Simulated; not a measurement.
# Ge4Ru2Tb4, PBE +U: a self-consistent calculation at fixed positions

Program: an electronic-structure code (development build), plane waves with its own PAW datasets. The cell is strained, with displaced atoms. It was generated, and needn't be a real material.

## Input

Lengths are in Å, energies in eV and positions fractional. Keys for the starting density, mixing and convergence are left out.

```yaml
crystal:
  lattice:
    - [0.019225, 4.279598, 0.029642]
    - [5.34787, -2.115545, -0.032208]
    - [-0.499319, 2.075227, -8.939049]
  atoms:
    - { symbol: Ge, position: [0.141607, 0.221731, 0.938892] }
    - { symbol: Ge, position: [0.870421, 0.782718, 0.057082] }
    - { symbol: Ru, position: [0.772033, 0.417844, 0.866616], spin: 2.0 }
    - { symbol: Ru, position: [0.229174, 0.571753, 0.123287], spin: 2.0 }
    - { symbol: Tb, position: [0.307675, 0.236502, 0.617037], spin: 6.0 }
    - { symbol: Tb, position: [0.692364, 0.750943, 0.3824], spin: 6.0 }
    - { symbol: Tb, position: [0.496555, 0.834689, 0.818957], spin: 6.0 }
    - { symbol: Tb, position: [0.500466, 0.179815, 0.17973], spin: 6.0 }
    - { symbol: Ge, position: [0.000345, 0.640631, 0.630116] }
    - { symbol: Ge, position: [0.000311, 0.36825, 0.369336] }
kpoints:
  mp_grid: { grid: [5, 4, 2], shift: [0.0, 0.5, 0.5] }
magnetization:
  spin_polarized: true
scf:
  occupations: { method: fermi_dirac }
hamiltonian:
  pseudopotentials: { kind: paw }
  xc: pbe
  hubbard:
    projectors: all-electron-ortho-atomic
    sites:
      - { species: Ru, l: d, u_eff: 1.43 }
      - { species: Tb, l: f, u_eff: 2.95 }
basis:
  ecutwfc: 420
```

## Result

- Free energy: -68715.9209 eV per cell, -6871.5921 eV per atom (its zero depends on the PAW datasets)
- Energy extrapolated to zero smearing: -68715.8274 eV per cell
- Valence electrons: 164
- k-points at the start of the run: 20
- Spin: collinear
- Total spin moment of the cell: about 24.8 μB

Electrons near each atom are the smooth valence density's integral over a sphere (radii in Å: Ge 1.40, Ru 1.40, Tb 1.40). The spheres may overlap, only waves up to 11 Å⁻¹ are summed, and the values aren't ionic charges. The spin moments are the program's own, from other spheres that don't overlap.

| Atom | Electrons | Spin moment, μB |
|---|---|---|
| Ge 1 | 13.37 | 0.00 |
| Ge 2 | 13.29 | 0.00 |
| Ru 3 | 15.34 | -0.09 |
| Ru 4 | 15.34 | -0.09 |
| Tb 5 | 16.71 | 6.08 |
| Tb 6 | 16.71 | 6.09 |
| Tb 7 | 16.76 | 6.04 |
| Tb 8 | 16.76 | 6.04 |
| Ge 9 | 13.16 | -0.03 |
| Ge 10 | 13.16 | -0.03 |

Long-wave Fourier components of the smooth valence density, as its integral over the cell times exp(-iG·r), in electrons:

| h k l | d, Å | Re | Im |
|---|---|---|---|
| 0 0 1 | 8.955 | 16.3 | 0.97 |
| 0 1 0 | 5.350 | -19.4 | -1.03 |
| 0 1 -1 | 4.705 | 3.69 | -2.92 |
| 0 1 1 | 4.488 | 4.04 | 1.11 |
| 0 0 2 | 4.477 | -1.66 | 0.21 |
| 1 0 0 | 3.917 | 2.72 | -0.86 |
| 1 -1 1 | 3.874 | 1.70 | -0.76 |
| 1 -1 0 | 3.863 | 2.87 | -2.03 |
| 1 0 1 | 3.863 | 2.81 | -1.02 |
| 0 1 -2 | 3.527 | -0.11 | 1.61 |
| 1 0 -1 | 3.366 | -9.82 | -0.96 |
| 0 1 2 | 3.347 | -5.15 | 0.68 |
| 1 -1 2 | 3.312 | -7.34 | -0.25 |
| 1 -1 -1 | 3.291 | -11.5 | 2.35 |

This state isn't known to be the ground state. An open f shell has many self-consistent states, and a run often ends in a higher one.
